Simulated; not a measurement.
# In4Sr2Bi4, a composed functional: a self-consistent calculation at fixed positions

Program: an electronic-structure code (development build), plane waves with its own PAW datasets. The cell is a known structure type with other elements put in, at an estimated volume. It was generated, and needn't be a real material.

## Input

Lengths are in Å, energies in eV and positions fractional. Keys for the starting density, mixing and convergence are left out.

```yaml
crystal:
  lattice:
    - [2.212013, 3.831317, 0.0]
    - [-2.212013, 3.831317, 0.0]
    - [0.0, 0.0, 18.97568]
  atoms:
    - { symbol: In, position: [0.33333, 0.33334, 0.1736] }
    - { symbol: In, position: [0.66667, 0.66666, 0.6736] }
    - { symbol: In, position: [0.33333, 0.33334, 0.3264] }
    - { symbol: In, position: [0.66667, 0.66666, 0.8264] }
    - { symbol: Sr, position: [0.0, 0.0, 0.0] }
    - { symbol: Sr, position: [0.0, 0.0, 0.5] }
    - { symbol: Bi, position: [0.33333, 0.33334, 0.60916] }
    - { symbol: Bi, position: [0.66667, 0.66666, 0.10916] }
    - { symbol: Bi, position: [0.33333, 0.33334, 0.89084] }
    - { symbol: Bi, position: [0.66667, 0.66666, 0.39084] }
kpoints:
  mp_grid: { grid: [5, 5, 1], shift: [0.0, 0.0, 0.5] }
magnetization:
  spin_polarized: false
scf:
  occupations: { method: fermi_dirac }
  lower_state_search: "off"
hamiltonian:
  pseudopotentials: { kind: paw }
  xc:
    exchange: { pbe: { weight: 1.0, kappa: 1.029, mu: 0.1057 } }
    correlation: { pbe: { weight: 1.0, beta: 0.0816 } }
basis:
  ecutwfc: 420
```

## Result

- Free energy: -77665.2686 eV per cell, -7766.5269 eV per atom (its zero depends on the PAW datasets)
- Energy extrapolated to zero smearing: -77665.2638 eV per cell
- Valence electrons: 132
- k-points at the start of the run: 5
- Spin: not polarised

Electrons near each atom are the smooth valence density's integral over a sphere (radii in Å: In 1.40, Sr 1.40, Bi 1.40). The spheres may overlap, only waves up to 11 Å⁻¹ are summed, and the values aren't ionic charges.

| Atom | Electrons |
|---|---|
| In 1 | 11.49 |
| In 2 | 11.49 |
| In 3 | 11.49 |
| In 4 | 11.49 |
| Sr 5 | 8.06 |
| Sr 6 | 8.06 |
| Bi 7 | 13.07 |
| Bi 8 | 13.07 |
| Bi 9 | 13.07 |
| Bi 10 | 13.07 |

Long-wave Fourier components of the smooth valence density, as its integral over the cell times exp(-iG·r), in electrons:

| h k l | d, Å | Re | Im |
|---|---|---|---|
| 0 0 2 | 9.488 | 1.13 | 0.00 |
| 0 0 4 | 4.744 | -41.7 | 0.00 |
| 0 1 0 | 3.831 | -26.3 | 0.00 |
| 1 0 0 | 3.831 | -26.3 | 0.00 |
| 1 1 0 | 3.831 | -26.3 | 0.00 |
| 0 1 1 | 3.756 | -6.01 | 0.00 |
| 0 1 -1 | 3.756 | 6.01 | 0.00 |
| 1 0 1 | 3.756 | -6.01 | 0.00 |
| 1 0 -1 | 3.756 | 6.01 | 0.00 |
| 1 1 1 | 3.756 | 6.01 | 0.00 |
| 1 1 -1 | 3.756 | -6.01 | 0.00 |
| 0 1 2 | 3.553 | 17.1 | 0.00 |
| 0 1 -2 | 3.553 | 17.1 | 0.00 |
| 1 0 2 | 3.553 | 17.1 | 0.00 |

This state isn't known to be the ground state.
